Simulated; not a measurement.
# YB2Co3, a composed functional: a self-consistent calculation at fixed positions

Program: an electronic-structure code (development build), plane waves with its own PAW datasets. The cell is a known structure type with other elements put in, at an estimated volume. It was generated, and needn't be a real material.

## Input

Lengths are in Å, energies in eV and positions fractional. Keys for the starting density, mixing and convergence are left out.

```yaml
crystal:
  lattice:
    - [5.028086, 0.0, 0.0]
    - [-2.514043, 4.354454, 0.0]
    - [0.0, 0.0, 3.012056]
  atoms:
    - { symbol: "Y", position: [0.0, 0.0, 0.0] }
    - { symbol: B, position: [0.3333, 0.6667, 0.0] }
    - { symbol: B, position: [0.6666, 0.3333, 0.0] }
    - { symbol: Co, position: [0.5, 0.0, 0.5] }
    - { symbol: Co, position: [0.5, 0.5, 0.5] }
    - { symbol: Co, position: [0.0, 0.5, 0.5] }
kpoints:
  mp_grid: { grid: [4, 4, 6], shift: [0.0, 0.0, 0.0] }
magnetization:
  spin_polarized: false
scf:
  occupations: { method: methfessel_paxton, width: 0.0282 }
  lower_state_search: "off"
hamiltonian:
  pseudopotentials: { kind: paw }
  xc: { exchange: { b88: 0.49, rpbe: 0.51 }, correlation: lyp }
basis:
  ecutwfc: 420
```

## Result

- Free energy: -19571.6879 eV per cell, -3261.9480 eV per atom (its zero depends on the PAW datasets)
- Energy extrapolated to zero smearing: -19571.6877 eV per cell
- Valence electrons: 68
- k-points at the start of the run: 28
- Spin: not polarised

Electrons near each atom are the smooth valence density's integral over a sphere (radii in Å: Y 1.40, B 1.15, Co 1.39). The spheres may overlap, only waves up to 11 Å⁻¹ are summed, and the values aren't ionic charges.

| Atom | Electrons |
|---|---|
| Y 1 | 9.00 |
| B 2 | 3.01 |
| B 3 | 3.01 |
| Co 4 | 17.37 |
| Co 5 | 17.37 |
| Co 6 | 17.37 |

Long-wave Fourier components of the smooth valence density, as its integral over the cell times exp(-iG·r), in electrons:

| h k l | d, Å | Re | Im |
|---|---|---|---|
| 0 1 0 | 4.354 | -9.26 | 0.00 |
| 1 0 0 | 4.354 | -9.26 | 0.00 |
| 1 -1 0 | 4.354 | -9.26 | 0.00 |
| 0 0 1 | 3.012 | -29.9 | 0.00 |
| 1 1 0 | 2.514 | -5.32 | 0.00 |
| 1 -2 0 | 2.514 | -5.32 | 0.00 |
| 2 -1 0 | 2.514 | -5.32 | 0.00 |
| 0 1 1 | 2.477 | 14.4 | 0.00 |
| 0 1 -1 | 2.477 | 14.4 | 0.00 |
| 1 0 1 | 2.477 | 14.4 | 0.00 |
| 1 0 -1 | 2.477 | 14.4 | 0.00 |
| 1 -1 1 | 2.477 | 14.4 | 0.00 |
| 1 -1 -1 | 2.477 | 14.4 | 0.00 |
| 0 2 0 | 2.177 | 33.3 | 0.00 |

This state isn't known to be the ground state.
